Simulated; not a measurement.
# As8Ru2, HSE06: a self-consistent calculation at fixed positions

Program: an electronic-structure code (development build), plane waves with its own PAW datasets. The cell is a known structure type with other elements put in, then strained and with its atoms displaced. It was generated, and needn't be a real material.

## Input

Lengths are in Å, energies in eV and positions fractional. Keys for the starting density, mixing and convergence are left out.

```yaml
crystal:
  lattice:
    - [5.153767, 0.093146, 0.040282]
    - [2.481848, -5.416769, -0.092858]
    - [-0.044507, -0.122371, -5.82306]
  atoms:
    - { symbol: As, position: [0.707972, 0.936275, 0.682867] }
    - { symbol: As, position: [0.295979, 0.009725, 0.203933] }
    - { symbol: As, position: [0.646527, 0.038243, 0.318767] }
    - { symbol: As, position: [0.321068, 0.995125, 0.76585] }
    - { symbol: Ru, position: [0.226999, 0.634689, 0.692442] }
    - { symbol: Ru, position: [0.838107, 0.345901, 0.283113] }
    - { symbol: As, position: [0.365405, 0.613159, 0.36196] }
    - { symbol: As, position: [0.583569, 0.420379, 0.860507] }
    - { symbol: As, position: [0.980644, 0.384856, 0.648423] }
    - { symbol: As, position: [0.999458, 0.657145, 0.135503] }
kpoints:
  mp_grid: { grid: [3, 2, 2], shift: [0, 0, 0] }
magnetization:
  spin_polarized: false
scf:
  occupations: { method: fermi_dirac, width: 0.0601 }
hamiltonian:
  pseudopotentials: { kind: paw }
  xc: hse06
basis:
  ecutwfc: 420
```

## Result

The hybrid ran on the mesh above. Its free energy and density were then corrected to a 4×4×3 mesh, by adding the change that a PBE run showed between the two meshes.

- Free energy: -50612.5304 eV per cell, -5061.2530 eV per atom (its zero depends on the PAW datasets)
- Valence electrons: 152
- k-points at the start of the run: 8
- Spin: not polarised

Electrons near each atom are the smooth valence density's integral over a sphere (radii in Å: As 1.40, Ru 1.40). The spheres may overlap, only waves up to 11 Å⁻¹ are summed, and the values aren't ionic charges.

| Atom | Electrons |
|---|---|
| As 1 | 14.99 |
| As 2 | 14.81 |
| As 3 | 15.00 |
| As 4 | 14.91 |
| Ru 5 | 16.43 |
| Ru 6 | 15.63 |
| As 7 | 15.15 |
| As 8 | 14.88 |
| As 9 | 14.66 |
| As 10 | 14.37 |

Long-wave Fourier components of the smooth valence density, as its integral over the cell times exp(-iG·r), in electrons:

| h k l | d, Å | Re | Im |
|---|---|---|---|
| 0 0 1 | 5.819 | -13.0 | 0.66 |
| 0 1 0 | 5.457 | -4.43 | 5.01 |
| 1 0 0 | 4.723 | -5.23 | -4.53 |
| 1 1 0 | 4.597 | 1.29 | -1.42 |
| 0 1 1 | 4.065 | -2.31 | -3.60 |
| 0 1 -1 | 3.901 | 1.64 | 4.62 |
| 1 0 -1 | 3.724 | -5.99 | 1.92 |
| 1 1 1 | 3.615 | -1.83 | -4.63 |
| 1 0 1 | 3.612 | 6.30 | -5.93 |
| 1 1 -1 | 3.599 | 1.64 | -1.02 |
| 1 -1 0 | 3.022 | -39.9 | 1.37 |
| 1 2 0 | 2.924 | -57.6 | -0.47 |
| 0 0 2 | 2.909 | -54.2 | -5.61 |
| 1 -1 -1 | 2.730 | 15.7 | -39.6 |

This state isn't known to be the ground state.
